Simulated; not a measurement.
# ZrZn5, a composed functional: a self-consistent calculation at fixed positions

Program: an electronic-structure code (development build), plane waves with its own PAW datasets. The cell is a known structure type with other elements put in, then strained and with its atoms displaced. It was generated, and needn't be a real material.

## Input

Lengths are in Å, energies in eV and positions fractional. Keys for the starting density, mixing and convergence are left out.

```yaml
crystal:
  lattice:
    - [5.262474, 0.035318, 0.015854]
    - [-2.60065, 4.471819, -0.00864]
    - [0.012349, -0.000642, 4.002552]
  atoms:
    - { symbol: Zr, position: [0.01584, 0.022326, 0.004599] }
    - { symbol: Zn, position: [0.312405, 0.674919, 0.016446] }
    - { symbol: Zn, position: [0.627725, 0.296284, 0.981667] }
    - { symbol: Zn, position: [0.453715, 0.971955, 0.510868] }
    - { symbol: Zn, position: [0.502794, 0.491534, 0.503541] }
    - { symbol: Zn, position: [0.011697, 0.523086, 0.535947] }
kpoints:
  mp_grid: { grid: [2, 3, 3], shift: [0, 0, 0] }
magnetization:
  spin_polarized: false
scf:
  occupations: { method: fermi_dirac, width: 0.0294 }
hamiltonian:
  pseudopotentials: { kind: paw }
  xc:
    exchange: pbe
    correlation: pbe
    exx: { coeff: 0.379, omega: 0.213 }
basis:
  ecutwfc: 420
```

## Result

The hybrid ran on the mesh above. Its free energy and density were then corrected to a 4×4×5 mesh, by adding the change that a PBE run showed between the two meshes.

- Free energy: -20782.2706 eV per cell, -3463.7118 eV per atom (its zero depends on the PAW datasets)
- Valence electrons: 72
- k-points at the start of the run: 10
- Spin: not polarised

Electrons near each atom are the smooth valence density's integral over a sphere (radii in Å: Zr 1.40, Zn 1.40). The spheres may overlap, only waves up to 11 Å⁻¹ are summed, and the values aren't ionic charges.

| Atom | Electrons |
|---|---|
| Zr 1 | 9.76 |
| Zn 2 | 11.65 |
| Zn 3 | 11.60 |
| Zn 4 | 11.68 |
| Zn 5 | 11.55 |
| Zn 6 | 11.57 |

Long-wave Fourier components of the smooth valence density, as its integral over the cell times exp(-iG·r), in electrons:

| h k l | d, Å | Re | Im |
|---|---|---|---|
| 1 0 0 | 4.567 | -12.2 | -6.44 |
| 1 -1 0 | 4.513 | -13.1 | -3.39 |
| 0 1 0 | 4.489 | -9.25 | 0.82 |
| 0 0 1 | 4.003 | -1.89 | 2.97 |
| 1 0 1 | 3.018 | 3.78 | 1.18 |
| 1 -1 1 | 3.003 | 6.08 | -0.92 |
| 1 0 -1 | 3.002 | 6.21 | -0.13 |
| 0 1 -1 | 2.988 | 6.39 | -2.08 |
| 0 1 1 | 2.987 | 9.04 | -5.16 |
| 1 -1 -1 | 2.986 | 2.54 | 3.79 |
| 2 -1 0 | 2.631 | 11.4 | 7.95 |
| 1 1 0 | 2.617 | 12.6 | 1.52 |
| 1 -2 0 | 2.587 | 11.9 | 4.08 |
| 2 0 0 | 2.283 | 18.6 | -0.25 |

This state isn't known to be the ground state.
